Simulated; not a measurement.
# O8B4Li4, r2SCAN: a self-consistent calculation at fixed positions

Program: an electronic-structure code (development build), plane waves with its own PAW datasets. The cell is a slab in vacuum. It was generated, and needn't be a real material.

## Input

Lengths are in Å, energies in eV and positions fractional. Keys for the starting density, mixing and convergence are left out.

```yaml
crystal:
  lattice:
    - [5.705377, 0.0, 0.0]
    - [-2.601885, -7.167758, 0.0]
    - [0.0, 0.0, 19.57675033]
  atoms:
    - { symbol: O, position: [0.220164, 0.567265, 0.56581149] }
    - { symbol: O, position: [0.969487, 0.363744, 0.47914705] }
    - { symbol: O, position: [0.012705, 0.979235, 0.52886907] }
    - { symbol: O, position: [0.110074, 0.813769, 0.43418851] }
    - { symbol: B, position: [0.151862, 0.320042, 0.43535783] }
    - { symbol: B, position: [0.986643, 0.482251, 0.53308703] }
    - { symbol: B, position: [0.934158, 0.852348, 0.47157313] }
    - { symbol: B, position: [0.256049, 0.05832, 0.5522653] }
    - { symbol: O, position: [0.399169, 0.389253, 0.44759717] }
    - { symbol: O, position: [0.781964, 0.481161, 0.56158892] }
    - { symbol: O, position: [0.691915, 0.773288, 0.46170532] }
    - { symbol: O, position: [0.455061, 0.047485, 0.52789255] }
    - { symbol: Li, position: [0.516735, 0.558418, 0.51637967] }
    - { symbol: Li, position: [0.603723, 0.255928, 0.46509023] }
    - { symbol: Li, position: [0.708537, 0.958433, 0.56214166] }
    - { symbol: Li, position: [0.475348, 0.913396, 0.445096] }
kpoints:
  mp_grid: { grid: [4, 3, 1], shift: [0.5, 0.5, 0.0] }
magnetization:
  spin_polarized: false
scf:
  occupations: { method: fermi_dirac }
  lower_state_search: "off"
hamiltonian:
  pseudopotentials: { kind: paw }
  xc: r2scan
efield:
  axis: 3
  dipole_correction: true
basis:
  ecutwfc: 500
```

## Result

- Free energy: -6001.8901 eV per cell, -375.1181 eV per atom (its zero depends on the PAW datasets)
- Energy extrapolated to zero smearing: -6001.8157 eV per cell
- Valence electrons: 72
- k-points at the start of the run: 6
- Spin: not polarised

Electrons near each atom are the smooth valence density's integral over a sphere (radii in Å: O 0.95, B 1.15, Li 1.40). The spheres may overlap, only waves up to 11 Å⁻¹ are summed, and the values aren't ionic charges.

| Atom | Electrons |
|---|---|
| O 1 | 5.72 |
| O 2 | 5.98 |
| O 3 | 6.00 |
| O 4 | 5.81 |
| B 5 | 3.86 |
| B 6 | 5.54 |
| B 7 | 5.40 |
| B 8 | 4.58 |
| O 9 | 5.82 |
| O 10 | 5.88 |
| O 11 | 5.92 |
| O 12 | 5.95 |
| Li 13 | 3.81 |
| Li 14 | 3.51 |
| Li 15 | 3.28 |
| Li 16 | 3.34 |

Long-wave Fourier components of the smooth valence density, as its integral over the cell times exp(-iG·r), in electrons:

| h k l | d, Å | Re | Im |
|---|---|---|---|
| 0 0 1 | 19.577 | -68.0 | -0.10 |
| 0 0 2 | 9.788 | 57.1 | 0.22 |
| 0 1 0 | 7.168 | -3.13 | 3.20 |
| 0 1 1 | 6.731 | 3.30 | -4.17 |
| 0 1 -1 | 6.731 | 1.80 | -1.32 |
| 0 0 3 | 6.526 | -41.4 | -0.39 |
| 0 1 2 | 5.783 | -2.34 | 3.71 |
| 0 1 -2 | 5.783 | 0.39 | -0.75 |
| 1 0 0 | 5.363 | 3.63 | -1.85 |
| 1 -1 0 | 5.236 | 0.48 | -3.91 |
| 1 0 1 | 5.172 | -4.53 | 1.97 |
| 1 0 -1 | 5.172 | -2.06 | 0.67 |
| 1 -1 1 | 5.058 | -0.89 | 0.22 |
| 1 -1 -1 | 5.058 | -0.33 | 6.95 |

This state isn't known to be the ground state.
